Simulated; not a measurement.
# PbCs2Cl6, HSE06: a self-consistent calculation at fixed positions

Program: an electronic-structure code (development build), plane waves with its own PAW datasets. The cell is strained, with displaced atoms. It was generated, and needn't be a real material.

## Input

Lengths are in Å, energies in eV and positions fractional. Keys for the starting density, mixing and convergence are left out.

```yaml
crystal:
  lattice:
    - [-0.086868, 5.50111, 5.247604]
    - [5.229864, 0.108196, 5.05254]
    - [5.252529, 5.328712, 0.085531]
  atoms:
    - { symbol: Pb, position: [0.013952, 0.0068, 0.96723] }
    - { symbol: Cs, position: [0.244464, 0.252198, 0.257706] }
    - { symbol: Cs, position: [0.736465, 0.75575, 0.75402] }
    - { symbol: Cl, position: [0.762848, 0.228502, 0.256848] }
    - { symbol: Cl, position: [0.249348, 0.772407, 0.232685] }
    - { symbol: Cl, position: [0.227939, 0.758455, 0.759461] }
    - { symbol: Cl, position: [0.753882, 0.241668, 0.763913] }
    - { symbol: Cl, position: [0.240509, 0.238435, 0.768094] }
    - { symbol: Cl, position: [0.768641, 0.749642, 0.227463] }
kpoints:
  mp_grid: { grid: [2, 2, 2], shift: [0, 0, 0] }
magnetization:
  spin_polarized: false
scf:
  occupations: { method: fermi_dirac }
hamiltonian:
  pseudopotentials: { kind: paw }
  xc: hse06
basis:
  ecutwfc: 420
```

## Result

The hybrid ran on the mesh above. Its free energy and density were then corrected to a 3×3×3 mesh, by adding the change that a PBE run showed between the two meshes.

- Free energy: -29754.3090 eV per cell, -3306.0343 eV per atom (its zero depends on the PAW datasets)
- Valence electrons: 74
- k-points at the start of the run: 8
- Spin: not polarised

Electrons near each atom are the smooth valence density's integral over a sphere (radii in Å: Pb 1.40, Cs 1.40, Cl 1.28). The spheres may overlap, only waves up to 11 Å⁻¹ are summed, and the values aren't ionic charges.

| Atom | Electrons |
|---|---|
| Pb 1 | 11.99 |
| Cs 2 | 6.69 |
| Cs 3 | 6.69 |
| Cl 4 | 6.18 |
| Cl 5 | 6.19 |
| Cl 6 | 6.24 |
| Cl 7 | 6.22 |
| Cl 8 | 6.25 |
| Cl 9 | 6.19 |

Long-wave Fourier components of the smooth valence density, as the integral over the cell of the density times exp(-iG·r), in electrons:

| h k l | d, Å | Re | Im |
|---|---|---|---|
| 1 0 0 | 6.235 | 13.8 | -0.93 |
| 1 1 1 | 6.099 | 11.8 | 0.76 |
| 0 0 1 | 5.968 | 13.8 | 2.13 |
| 0 1 0 | 5.929 | 14.2 | -0.42 |
| 1 0 1 | 5.355 | 10.0 | 0.58 |
| 0 1 1 | 5.284 | 9.97 | 2.84 |
| 1 1 0 | 5.101 | 10.1 | -1.73 |
| 2 1 1 | 3.796 | 8.39 | 1.39 |
| 1 -1 0 | 3.782 | 8.57 | -0.47 |
| 1 1 2 | 3.740 | 7.89 | 3.10 |
| 1 0 -1 | 3.708 | 8.18 | -2.29 |
| 1 2 1 | 3.633 | 8.08 | -1.76 |
| 0 1 -1 | 3.599 | 8.01 | -0.97 |
| 2 0 1 | 3.277 | 9.49 | 0.30 |

This state isn't known to be the ground state.
